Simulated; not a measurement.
# Pb2CoTeO6, a composed functional: a self-consistent calculation at fixed positions

Program: an electronic-structure code (development build), plane waves with its own PAW datasets. The cell is a slab in vacuum. It was generated, and needn't be a real material.

## Input

Lengths are in Å, energies in eV and positions fractional. Keys for the starting density, mixing and convergence are left out.

```yaml
crystal:
  lattice:
    - [5.573202, 0.0, 0.0]
    - [2.788354, -4.807559, 0.0]
    - [0.0, 0.0, 15.127386]
  atoms:
    - { symbol: Pb, position: [0.086172, 0.151968, 0.109174] }
    - { symbol: Pb, position: [0.469002, 0.474054, 0.257758] }
    - { symbol: Co, position: [0.774409, 0.7895, 0.192031], spin: 3.0 }
    - { symbol: Te, position: [0.455502, 0.471469, 0.04488] }
    - { symbol: O, position: [0.181701, 0.610079, 0.11091] }
    - { symbol: O, position: [0.969407, 0.436437, 0.266289] }
    - { symbol: O, position: [0.441224, 0.996926, 0.277142] }
    - { symbol: O, position: [0.593202, 0.162714, 0.09674] }
    - { symbol: O, position: [0.927297, 0.945536, 0.261501] }
    - { symbol: O, position: [0.61136, 0.656156, 0.114899] }
kpoints:
  mp_grid: { grid: [4, 4, 1], shift: [0.0, 0.5, 0.0] }
magnetization:
  spin_polarized: true
scf:
  occupations: { method: fermi_dirac }
hamiltonian:
  pseudopotentials: { kind: paw }
  xc: { exchange: r2scan, correlation: pbesol }
basis:
  ecutwfc: 500
```

## Result

- Free energy: -39418.4448 eV per cell, -3941.8445 eV per atom (its zero depends on the PAW datasets)
- Energy extrapolated to zero smearing: -39418.4106 eV per cell
- Valence electrons: 97
- k-points at the start of the run: 8
- Spin: collinear
- Total spin moment of the cell: about 1.3 μB

Electrons near each atom are the smooth valence density's integral over a sphere (radii in Å: Pb 1.40, Co 1.39, Te 1.40, O 0.95). The spheres may overlap, only waves up to 11 Å⁻¹ are summed, and the values aren't ionic charges. The spin moments are the program's own, from other spheres that don't overlap.

| Atom | Electrons | Spin moment, μB |
|---|---|---|
| Pb 1 | 11.73 | 0.01 |
| Pb 2 | 11.70 | 0.00 |
| Co 3 | 17.01 | 1.90 |
| Te 4 | 15.92 | 0.00 |
| O 5 | 6.00 | 0.02 |
| O 6 | 5.44 | -0.28 |
| O 7 | 5.38 | -0.63 |
| O 8 | 5.95 | 0.01 |
| O 9 | 5.51 | -0.03 |
| O 10 | 5.80 | 0.03 |

Long-wave Fourier components of the smooth valence density, as its integral over the cell times exp(-iG·r), in electrons:

| h k l | d, Å | Re | Im |
|---|---|---|---|
| 0 0 1 | 15.127 | 42.3 | -71.1 |
| 0 0 2 | 7.564 | -22.9 | -42.0 |
| 0 0 3 | 5.043 | -9.77 | -0.69 |
| 1 1 0 | 4.822 | 3.30 | 8.50 |
| 1 0 0 | 4.821 | -12.1 | 6.80 |
| 0 1 0 | 4.808 | -11.5 | 5.03 |
| 1 1 1 | 4.595 | 13.3 | 8.43 |
| 1 1 -1 | 4.595 | 2.08 | -0.61 |
| 1 0 1 | 4.593 | 1.20 | 3.50 |
| 1 0 -1 | 4.593 | -17.8 | -4.88 |
| 0 1 1 | 4.582 | -1.10 | 2.70 |
| 0 1 -1 | 4.582 | -17.1 | -4.88 |
| 1 1 2 | 4.066 | 17.1 | -1.59 |
| 1 1 -2 | 4.066 | 12.7 | -2.37 |

This state isn't known to be the ground state.
